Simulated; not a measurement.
# Pd3V, a composed functional: a self-consistent calculation at fixed positions

Program: an electronic-structure code (development build), plane waves with its own PAW datasets. The cell matches entry 2311010 of the Crystallography Open Database, at 1.022 times its volume per atom.

## Input

Lengths are in Å, energies in eV and positions fractional. Keys for the starting density, mixing and convergence are left out.

```yaml
crystal:
  lattice:
    - [-1.93749756, 1.93749756, 3.90470979]
    - [1.93749756, -1.93749756, 3.90470979]
    - [1.93749756, 1.93749756, -3.90470979]
  atoms:
    - { symbol: Pd, position: [0.5, 0.5, 0.0] }
    - { symbol: Pd, position: [0.75, 0.25, 0.5] }
    - { symbol: Pd, position: [0.25, 0.75, 0.5] }
    - { symbol: V, position: [0.0, 0.0, 0.0] }
kpoints:
  mp_grid: { grid: [5, 5, 7], shift: [0.5, 0.5, 0.5] }
magnetization:
  spin_polarized: false
scf:
  occupations: { method: fermi_dirac, width: 0.1454 }
  lower_state_search: "off"
hamiltonian:
  pseudopotentials: { kind: paw }
  xc:
    exchange: { pbe: { weight: 1.0, kappa: 0.732, mu: 0.1924 } }
    correlation: lda
basis:
  ecutwfc: 420
```

## Result

- Free energy: -23936.7081 eV per cell, -5984.1770 eV per atom (its zero depends on the PAW datasets)
- Energy extrapolated to zero smearing: -23936.5699 eV per cell
- Valence electrons: 67
- k-points at the start of the run: 54
- Spin: not polarised

Electrons near each atom are the smooth valence density's integral over a sphere (radii in Å: Pd 1.40, V 1.40). The spheres may overlap, only waves up to 11 Å⁻¹ are summed, and the values aren't ionic charges.

| Atom | Electrons |
|---|---|
| Pd 1 | 17.48 |
| Pd 2 | 17.47 |
| Pd 3 | 17.47 |
| V 4 | 12.07 |

Long-wave Fourier components of the smooth valence density, as the integral over the cell of the density times exp(-iG·r), in electrons:

| h k l | d, Å | Re | Im |
|---|---|---|---|
| 1 1 -1 | 3.905 | -4.07 | 0.00 |
| 1 0 0 | 3.471 | -3.79 | 0.00 |
| 0 1 0 | 3.471 | -3.79 | 0.00 |
| 0 1 -1 | 3.471 | -3.79 | 0.00 |
| 1 0 -1 | 3.471 | -3.79 | 0.00 |
| 0 0 1 | 2.740 | -3.04 | 0.00 |
| 1 -1 0 | 2.740 | -3.04 | 0.00 |
| 1 1 0 | 2.243 | 32.5 | 0.00 |
| 0 2 -1 | 2.243 | 32.5 | 0.00 |
| 1 1 -2 | 2.243 | 32.5 | 0.00 |
| 2 0 -1 | 2.243 | 32.5 | 0.00 |
| 1 2 -2 | 2.161 | -2.09 | 0.00 |
| 1 2 -1 | 2.161 | -2.09 | 0.00 |
| 2 1 -1 | 2.161 | -2.09 | 0.00 |

This state isn't known to be the ground state.
